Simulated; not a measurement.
# Rh2Cr6, a composed functional: a self-consistent calculation at fixed positions

Program: an electronic-structure code (development build), plane waves with its own PAW datasets. The cell is a known structure type with other elements put in, at an estimated volume. It was generated, and needn't be a real material.

## Input

Lengths are in Å, energies in eV and positions fractional. Keys for the starting density, mixing and convergence are left out.

```yaml
crystal:
  lattice:
    - [4.714901, 0.0, 0.0]
    - [0.0, 4.714901, 0.0]
    - [0.0, 0.0, 4.714901]
  atoms:
    - { symbol: Rh, position: [0.0, 0.0, 0.0] }
    - { symbol: Rh, position: [0.5, 0.5, 0.5] }
    - { symbol: Cr, position: [0.25, 0.0, 0.5] }
    - { symbol: Cr, position: [0.5, 0.75, 0.0] }
    - { symbol: Cr, position: [0.75, 0.0, 0.5] }
    - { symbol: Cr, position: [0.5, 0.25, 0.0] }
    - { symbol: Cr, position: [0.0, 0.5, 0.75] }
    - { symbol: Cr, position: [0.0, 0.5, 0.25] }
kpoints:
  mp_grid: { grid: [4, 4, 4], shift: [0.0, 0.0, 0.0] }
magnetization:
  spin_polarized: false
scf:
  occupations: { method: fermi_dirac }
  lower_state_search: "off"
hamiltonian:
  pseudopotentials: { kind: paw }
  xc: { exchange: rpw86, correlation: lda }
basis:
  ecutwfc: 420
```

## Result

- Free energy: -33549.4840 eV per cell, -4193.6855 eV per atom (its zero depends on the PAW datasets)
- Energy extrapolated to zero smearing: -33549.2204 eV per cell
- Valence electrons: 118
- k-points at the start of the run: 10
- Spin: not polarised

Electrons near each atom are the smooth valence density's integral over a sphere (radii in Å: Rh 1.40, Cr 1.40). The spheres may overlap, only waves up to 11 Å⁻¹ are summed, and the values aren't ionic charges.

| Atom | Electrons |
|---|---|
| Rh 1 | 16.57 |
| Rh 2 | 16.57 |
| Cr 3 | 13.68 |
| Cr 4 | 13.68 |
| Cr 5 | 13.68 |
| Cr 6 | 13.68 |
| Cr 7 | 13.68 |
| Cr 8 | 13.68 |

Long-wave Fourier components of the smooth valence density, as its integral over the cell times exp(-iG·r), in electrons:

| h k l | d, Å | Re | Im |
|---|---|---|---|
| 0 1 1 | 3.334 | 3.10 | 0.00 |
| 0 1 -1 | 3.334 | 3.10 | 0.00 |
| 1 0 1 | 3.334 | 3.10 | 0.00 |
| 1 0 -1 | 3.334 | 3.10 | 0.00 |
| 1 1 0 | 3.334 | 3.10 | 0.00 |
| 1 -1 0 | 3.334 | 3.10 | 0.00 |
| 0 0 2 | 2.357 | 32.5 | 0.00 |
| 0 2 0 | 2.357 | 32.5 | 0.00 |
| 2 0 0 | 2.357 | 32.5 | 0.00 |
| 0 1 2 | 2.109 | 27.9 | 0.00 |
| 0 1 -2 | 2.109 | 27.9 | 0.00 |
| 0 2 1 | 2.109 | -27.9 | 0.00 |
| 0 2 -1 | 2.109 | -27.9 | 0.00 |
| 1 0 2 | 2.109 | -27.9 | 0.00 |

This state isn't known to be the ground state.
